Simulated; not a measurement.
# La2Fe2O6, r2SCAN +U: a self-consistent calculation at fixed positions

Program: an electronic-structure code (development build), plane waves with its own PAW datasets. The cell matches entry 1561808 of the Crystallography Open Database, at 0.970 times its volume per atom.

## Input

Lengths are in Å, energies in eV and positions fractional. Keys for the starting density, mixing and convergence are left out.

```yaml
crystal:
  lattice:
    - [2.78627413, 1.60865463, 4.51542415]
    - [-2.78627413, 1.60865463, 4.51542415]
    - [0.0, -3.21730926, 4.51542415]
  atoms:
    - { symbol: La, position: [0.25, 0.25, 0.25] }
    - { symbol: La, position: [0.75, 0.75, 0.75] }
    - { symbol: Fe, position: [0.0, 0.0, 0.0], spin: 4.0 }
    - { symbol: Fe, position: [0.5, 0.5, 0.5], spin: -4.0 }
    - { symbol: O, position: [0.30786, 0.19204, 0.75] }
    - { symbol: O, position: [0.75, 0.30786, 0.19204] }
    - { symbol: O, position: [0.19204, 0.75, 0.30786] }
    - { symbol: O, position: [0.69214, 0.80796, 0.25] }
    - { symbol: O, position: [0.25, 0.69214, 0.80796] }
    - { symbol: O, position: [0.80796, 0.25, 0.69214] }
kpoints:
  mp_grid: { grid: [4, 4, 4], shift: [0.0, 0.0, 0.0] }
magnetization:
  spin_polarized: true
scf:
  occupations: { method: fermi_dirac }
hamiltonian:
  pseudopotentials: { kind: paw }
  xc: r2scan
  hubbard:
    projectors: all-electron-ortho-atomic
    sites: [{ species: Fe, l: d, u: 3.63, j: 0.86 }]
basis:
  ecutwfc: 500
```

## Result

- Free energy: -24922.8059 eV per cell, -2492.2806 eV per atom (its zero depends on the PAW datasets)
- Energy extrapolated to zero smearing: -24922.8059 eV per cell
- Valence electrons: 90
- k-points at the start of the run: 14
- Spin: collinear
- Total spin moment of the cell: about 0.0 μB

Electrons near each atom are the smooth valence density's integral over a sphere (radii in Å: La 1.40, Fe 1.40, O 0.95). The spheres may overlap, only waves up to 11 Å⁻¹ are summed, and the values aren't ionic charges. The spin moments are the program's own, from other spheres that don't overlap.

| Atom | Electrons | Spin moment, μB |
|---|---|---|
| La 1 | 8.12 | 0.00 |
| La 2 | 8.12 | 0.00 |
| Fe 3 | 16.02 | 3.91 |
| Fe 4 | 16.02 | -3.91 |
| O 5 | 5.76 | 0.00 |
| O 6 | 5.76 | 0.00 |
| O 7 | 5.76 | 0.00 |
| O 8 | 5.76 | 0.00 |
| O 9 | 5.76 | 0.00 |
| O 10 | 5.76 | 0.00 |

Long-wave Fourier components of the smooth valence density, as the integral over the cell of the density times exp(-iG·r), in electrons:

| h k l | d, Å | Re | Im |
|---|---|---|---|
| 1 1 0 | 3.930 | 22.7 | 0.00 |
| 0 1 1 | 3.930 | 22.7 | 0.00 |
| 1 0 1 | 3.930 | 22.7 | 0.00 |
| 0 1 -1 | 2.786 | 18.6 | 0.00 |
| 1 0 -1 | 2.786 | 18.6 | 0.00 |
| 1 -1 0 | 2.786 | 18.6 | 0.00 |
| 1 1 2 | 2.772 | 20.8 | 0.00 |
| 1 2 1 | 2.772 | 20.8 | 0.00 |
| 2 1 1 | 2.772 | 20.8 | 0.00 |
| 1 0 2 | 2.371 | 10.4 | 0.00 |
| 0 1 2 | 2.371 | -10.4 | 0.00 |
| 0 2 1 | 2.371 | 10.4 | 0.00 |
| 1 2 0 | 2.371 | -10.4 | 0.00 |
| 2 0 1 | 2.371 | -10.4 | 0.00 |

This state isn't known to be the ground state.
